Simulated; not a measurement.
# Ni4Er2, r2SCAN: a self-consistent calculation at fixed positions

Program: an electronic-structure code (development build), plane waves with its own PAW datasets. The cell is a known structure type with other elements put in, at an estimated volume. It was generated, and needn't be a real material.

## Input

Lengths are in Å, energies in eV and positions fractional. Keys for the starting density, mixing and convergence are left out.

```yaml
crystal:
  lattice:
    - [0.0, 3.619458, 3.619458]
    - [3.619458, 0.0, 3.619458]
    - [3.619458, 3.619458, 0.0]
  atoms:
    - { symbol: Ni, position: [0.625, 0.625, 0.625] }
    - { symbol: Ni, position: [0.125, 0.625, 0.625] }
    - { symbol: Ni, position: [0.625, 0.625, 0.125] }
    - { symbol: Ni, position: [0.625, 0.125, 0.625] }
    - { symbol: Er, position: [0.0, 0.0, 0.0] }
    - { symbol: Er, position: [0.25, 0.25, 0.25] }
kpoints:
  mp_grid: { grid: [4, 4, 4], shift: [0.0, 0.0, 0.0] }
magnetization:
  spin_polarized: false
scf:
  occupations: { method: fermi_dirac, width: 0.0279 }
  lower_state_search: standard
hamiltonian:
  pseudopotentials: { kind: paw }
  xc: r2scan
basis:
  ecutwfc: 500
```

## Result

- Free energy: -47575.9630 eV per cell, -7929.3272 eV per atom (its zero depends on the PAW datasets)
- Energy extrapolated to zero smearing: -47575.8966 eV per cell
- Valence electrons: 116
- k-points at the start of the run: 36 (the crystal's symmetry wasn't imposed)
- Spin: not polarised

Electrons near each atom are the smooth valence density's integral over a sphere (radii in Å: Ni 1.38, Er 1.40). The spheres may overlap, only waves up to 11 Å⁻¹ are summed, and the values aren't ionic charges.

| Atom | Electrons |
|---|---|
| Ni 1 | 17.73 |
| Ni 2 | 17.73 |
| Ni 3 | 17.73 |
| Ni 4 | 17.73 |
| Er 5 | 20.14 |
| Er 6 | 20.14 |

Long-wave Fourier components of the smooth valence density, as its integral over the cell times exp(-iG·r), in electrons:

| h k l | d, Å | Re | Im |
|---|---|---|---|
| 0 0 1 | 4.179 | -4.61 | 4.61 |
| 0 1 0 | 4.179 | -4.62 | 4.62 |
| 1 0 0 | 4.179 | -4.61 | 4.61 |
| 1 1 1 | 4.179 | -4.61 | -4.61 |
| 1 2 1 | 2.559 | 25.9 | 0.00 |
| 2 1 1 | 2.559 | 25.9 | 0.00 |
| 0 1 -1 | 2.559 | 25.9 | 0.00 |
| 1 0 -1 | 2.559 | 25.9 | 0.00 |
| 1 1 2 | 2.559 | 25.9 | 0.00 |
| 1 -1 0 | 2.559 | 25.9 | 0.00 |
| 0 1 2 | 2.183 | 27.1 | 27.1 |
| 0 2 1 | 2.183 | 27.1 | 27.1 |
| 1 0 2 | 2.183 | 27.1 | 27.1 |
| 1 1 -1 | 2.183 | 27.1 | -27.1 |

This state isn't known to be the ground state.
